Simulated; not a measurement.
# O, LDA: a self-consistent calculation at fixed positions

Program: an electronic-structure code (development build), plane waves with its own PAW datasets. The system is an isolated atom, molecule or cluster in a periodic box.

## Input

Lengths are in Å, energies in eV and positions fractional. Keys for the starting density, mixing and convergence are left out.

```yaml
crystal:
  lattice:
    - [9.462244, 0.0, 0.0]
    - [0.0, 8.947979, 0.0]
    - [0.0, 0.0, 8.377889]
  atoms:
    - { symbol: O, position: [0.920708, 0.766556, 0.560666] }
kpoints:
  mp_grid: { grid: [1, 1, 1], shift: [0.0, 0.0, 0.0] }
magnetization:
  spin_polarized: false
scf:
  occupations: { method: cold, width: 0.0188 }
  lower_state_search: "off"
hamiltonian:
  pseudopotentials: { kind: paw }
  xc: lda
basis:
  ecutwfc: 420
```

## Result

- Free energy: -546.9813 eV per cell, -546.9813 eV per atom (its zero depends on the PAW datasets)
- Energy extrapolated to zero smearing: -546.9767 eV per cell
- Valence electrons: 6
- k-points at the start of the run: 1
- Spin: not polarised

Electrons near each atom are the smooth valence density's integral over a sphere (radii in Å: O 0.95). The spheres may overlap, only waves up to 11 Å⁻¹ are summed, and the values aren't ionic charges.

| Atom | Electrons |
|---|---|
| O 1 | 4.99 |

Long-wave Fourier components of the smooth valence density, as its integral over the cell times exp(-iG·r), in electrons:

| h k l | d, Å | Re | Im |
|---|---|---|---|
| 1 0 0 | 9.462 | 5.06 | 2.76 |
| 0 1 0 | 8.948 | 0.60 | 5.71 |
| 0 0 1 | 8.378 | -5.30 | 2.12 |
| 1 1 0 | 6.501 | -2.12 | 5.10 |
| 1 -1 0 | 6.501 | 3.13 | -4.55 |
| 1 0 1 | 6.273 | -5.45 | -0.64 |
| 1 0 -1 | 6.273 | -3.50 | -4.23 |
| 0 1 1 | 6.116 | -2.55 | -4.83 |
| 0 1 -1 | 6.116 | 1.49 | -5.25 |
| 1 1 1 | 5.136 | 0.07 | -5.26 |
| 1 1 -1 | 5.136 | 3.68 | -3.75 |
| 1 -1 1 | 5.136 | -1.15 | 5.13 |
| 1 -1 -1 | 5.136 | -4.38 | 2.91 |
| 2 0 0 | 4.731 | 2.79 | 4.32 |

This state isn't known to be the ground state.
